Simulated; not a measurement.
# ITl2O4Yb, r2SCAN: a self-consistent calculation at fixed positions

Program: an electronic-structure code (development build), plane waves with its own PAW datasets. The cell is a known structure type with other elements put in, at an estimated volume. It was generated, and needn't be a real material.

## Input

Lengths are in Å, energies in eV and positions fractional. Keys for the starting density, mixing and convergence are left out.

```yaml
crystal:
  lattice:
    - [3.895864, 0.0, 0.0]
    - [0.0, 3.895864, 0.0]
    - [0.0, 0.0, 9.01512]
  atoms:
    - { symbol: I, position: [0.0, 0.0, 0.5] }
    - { symbol: Tl, position: [0.5, 0.5, 0.7194] }
    - { symbol: Tl, position: [0.5, 0.5, 0.2806] }
    - { symbol: O, position: [0.5, 0.0, 0.847] }
    - { symbol: O, position: [0.0, 0.5, 0.847] }
    - { symbol: O, position: [0.5, 0.0, 0.153] }
    - { symbol: O, position: [0.0, 0.5, 0.153] }
    - { symbol: Yb, position: [0.0, 0.0, 0.0] }
kpoints:
  mp_grid: { grid: [5, 5, 2], shift: [0.0, 0.0, 0.5] }
magnetization:
  spin_polarized: false
scf:
  occupations: { method: fermi_dirac, width: 0.0355 }
  lower_state_search: standard
hamiltonian:
  pseudopotentials: { kind: paw }
  xc: r2scan
basis:
  ecutwfc: 500
```

## Result

- Free energy: -46524.7887 eV per cell, -5815.5986 eV per atom (its zero depends on the PAW datasets)
- Energy extrapolated to zero smearing: -46524.7697 eV per cell
- Valence electrons: 91
- k-points at the start of the run: 6
- Spin: not polarised

Electrons near each atom are the smooth valence density's integral over a sphere (radii in Å: I 1.40, Tl 1.40, O 0.95, Yb 1.40). The spheres may overlap, only waves up to 11 Å⁻¹ are summed, and the values aren't ionic charges.

| Atom | Electrons |
|---|---|
| I 1 | 15.09 |
| Tl 2 | 11.21 |
| Tl 3 | 11.21 |
| O 4 | 5.62 |
| O 5 | 5.62 |
| O 6 | 5.62 |
| O 7 | 5.62 |
| Yb 8 | 21.93 |

Long-wave Fourier components of the smooth valence density, as its integral over the cell times exp(-iG·r), in electrons:

| h k l | d, Å | Re | Im |
|---|---|---|---|
| 0 0 1 | 9.015 | 15.7 | 0.00 |
| 0 0 2 | 4.508 | 7.84 | 0.00 |
| 0 1 0 | 3.896 | 13.7 | 0.00 |
| 1 0 0 | 3.896 | 13.7 | 0.00 |
| 0 1 1 | 3.576 | 9.50 | 0.00 |
| 0 1 -1 | 3.576 | 9.50 | 0.00 |
| 1 0 1 | 3.576 | 9.50 | 0.00 |
| 1 0 -1 | 3.576 | 9.50 | 0.00 |
| 0 0 3 | 3.005 | -3.70 | 0.00 |
| 0 1 2 | 2.947 | 38.6 | 0.00 |
| 0 1 -2 | 2.947 | 38.6 | 0.00 |
| 1 0 2 | 2.947 | 38.6 | 0.00 |
| 1 0 -2 | 2.947 | 38.6 | 0.00 |
| 1 1 0 | 2.755 | 20.3 | 0.00 |

This state isn't known to be the ground state.
